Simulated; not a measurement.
# Au5Ba, PBEsol: a self-consistent calculation at fixed positions

Program: an electronic-structure code (development build), plane waves with its own PAW datasets. The cell matches entry 1510547 of the Crystallography Open Database, at 0.985 times its volume per atom.

## Input

Lengths are in Å, energies in eV and positions fractional. Keys for the starting density, mixing and convergence are left out.

```yaml
crystal:
  lattice:
    - [2.83066, 4.902842, 0.0]
    - [-2.83066, 4.902842, 0.0]
    - [0.0, 0.0, 4.519106]
  atoms:
    - { symbol: Au, position: [0.3333, 0.3334, 0.0] }
    - { symbol: Au, position: [0.6666, 0.6667, 0.0] }
    - { symbol: Ba, position: [0.0, 0.0, 0.0] }
    - { symbol: Au, position: [0.5, 0.5, 0.5] }
    - { symbol: Au, position: [0.5, 0.0, 0.5] }
    - { symbol: Au, position: [0.0, 0.5, 0.5] }
kpoints:
  mp_grid: { grid: [4, 4, 4], shift: [0.0, 0.0, 0.5] }
magnetization:
  spin_polarized: false
scf:
  occupations: { method: fermi_dirac }
  lower_state_search: "off"
hamiltonian:
  pseudopotentials: { kind: paw }
  xc: pbesol
basis:
  ecutwfc: 420
```

## Result

- Free energy: -70900.5598 eV per cell, -11816.7600 eV per atom (its zero depends on the PAW datasets)
- Energy extrapolated to zero smearing: -70900.5008 eV per cell
- Valence electrons: 105
- k-points at the start of the run: 14
- Spin: not polarised

Electrons near each atom are the smooth valence density's integral over a sphere (radii in Å: Au 1.40, Ba 1.40). The spheres may overlap, only waves up to 11 Å⁻¹ are summed, and the values aren't ionic charges.

| Atom | Electrons |
|---|---|
| Au 1 | 17.93 |
| Au 2 | 17.93 |
| Ba 3 | 7.39 |
| Au 4 | 17.90 |
| Au 5 | 17.91 |
| Au 6 | 17.91 |

Long-wave Fourier components of the smooth valence density, as its integral over the cell times exp(-iG·r), in electrons:

| h k l | d, Å | Re | Im |
|---|---|---|---|
| 0 1 0 | 4.903 | -25.0 | 0.00 |
| 1 0 0 | 4.903 | -25.0 | 0.00 |
| 1 1 0 | 4.903 | -25.0 | 0.00 |
| 0 0 1 | 4.519 | -9.15 | 0.00 |
| 0 1 1 | 3.323 | 4.05 | 0.00 |
| 0 1 -1 | 3.323 | 4.05 | 0.00 |
| 1 0 1 | 3.323 | 4.05 | 0.00 |
| 1 0 -1 | 3.323 | 4.05 | 0.00 |
| 1 1 1 | 3.323 | 4.05 | 0.00 |
| 1 1 -1 | 3.323 | 4.05 | 0.00 |
| 1 -1 0 | 2.831 | 14.0 | 0.01 |
| 1 2 0 | 2.831 | 14.0 | -0.01 |
| 2 1 0 | 2.831 | 14.0 | 0.01 |
| 0 2 0 | 2.451 | 21.0 | 0.01 |

This state isn't known to be the ground state.
